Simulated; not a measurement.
# Cs2Gd2Zn2Se6, r2SCAN: a self-consistent calculation at fixed positions

Program: an electronic-structure code (development build), plane waves with its own PAW datasets. The cell is strained, with displaced atoms. It was generated, and needn't be a real material.

## Input

Lengths are in Å, energies in eV and positions fractional. Keys for the starting density, mixing and convergence are left out.

```yaml
crystal:
  lattice:
    - [4.263366, 0.001988, 0.017064]
    - [2.127924, -8.087955, 0.071695]
    - [-0.045066, 0.088215, -11.317343]
  atoms:
    - { symbol: Cs, position: [0.759669, 0.501773, 0.746831] }
    - { symbol: Cs, position: [0.258651, 0.485115, 0.253457] }
    - { symbol: Gd, position: [0.986683, 0.010117, 0.005371] }
    - { symbol: Gd, position: [0.988183, 0.000458, 0.501113] }
    - { symbol: Zn, position: [0.460283, 0.088271, 0.768325] }
    - { symbol: Zn, position: [0.550823, 0.916106, 0.253622] }
    - { symbol: Se, position: [0.381921, 0.238513, 0.947088] }
    - { symbol: Se, position: [0.614196, 0.764149, 0.445108] }
    - { symbol: Se, position: [0.635857, 0.749265, 0.051976] }
    - { symbol: Se, position: [0.386157, 0.242151, 0.560158] }
    - { symbol: Se, position: [0.059934, 0.902392, 0.758074] }
    - { symbol: Se, position: [0.939272, 0.103889, 0.245581] }
kpoints:
  mp_grid: { grid: [5, 3, 2], shift: [0.0, 0.5, 0.0] }
magnetization:
  spin_polarized: false
scf:
  occupations: { method: fermi_dirac, width: 0.109 }
  lower_state_search: standard
hamiltonian:
  pseudopotentials: { kind: paw }
  xc: r2scan
basis:
  ecutwfc: 500
```

## Result

- Free energy: -69586.7869 eV per cell, -5798.8989 eV per atom (its zero depends on the PAW datasets)
- Energy extrapolated to zero smearing: -69586.5772 eV per cell
- Valence electrons: 174
- k-points at the start of the run: 16
- Spin: not polarised

Electrons near each atom are the smooth valence density's integral over a sphere (radii in Å: Cs 1.40, Gd 1.40, Zn 1.40, Se 1.40). The spheres may overlap, only waves up to 11 Å⁻¹ are summed, and the values aren't ionic charges.

| Atom | Electrons |
|---|---|
| Cs 1 | 6.69 |
| Cs 2 | 6.68 |
| Gd 3 | 15.71 |
| Gd 4 | 15.67 |
| Zn 5 | 11.22 |
| Zn 6 | 11.13 |
| Se 7 | 15.14 |
| Se 8 | 15.07 |
| Se 9 | 14.99 |
| Se 10 | 15.04 |
| Se 11 | 15.09 |
| Se 12 | 15.12 |

Long-wave Fourier components of the smooth valence density, as its integral over the cell times exp(-iG·r), in electrons:

| h k l | d, Å | Re | Im |
|---|---|---|---|
| 0 0 1 | 11.316 | 2.28 | 0.03 |
| 0 1 0 | 8.088 | 64.4 | -2.42 |
| 0 1 -1 | 6.629 | -12.0 | -1.44 |
| 0 1 1 | 6.532 | 14.1 | -1.67 |
| 0 0 2 | 5.658 | 12.0 | 1.77 |
| 0 1 -2 | 4.671 | 3.37 | -1.91 |
| 0 1 2 | 4.603 | -0.01 | 3.45 |
| 1 0 0 | 4.123 | -6.22 | 3.79 |
| 1 1 0 | 4.122 | -5.72 | 2.42 |
| 0 2 0 | 4.044 | 0.61 | -2.45 |
| 1 1 -1 | 3.887 | 13.2 | 0.02 |
| 1 0 -1 | 3.879 | -16.1 | 1.13 |
| 1 0 1 | 3.870 | 18.6 | -0.09 |
| 1 1 1 | 3.858 | -14.7 | -0.37 |

This state isn't known to be the ground state.
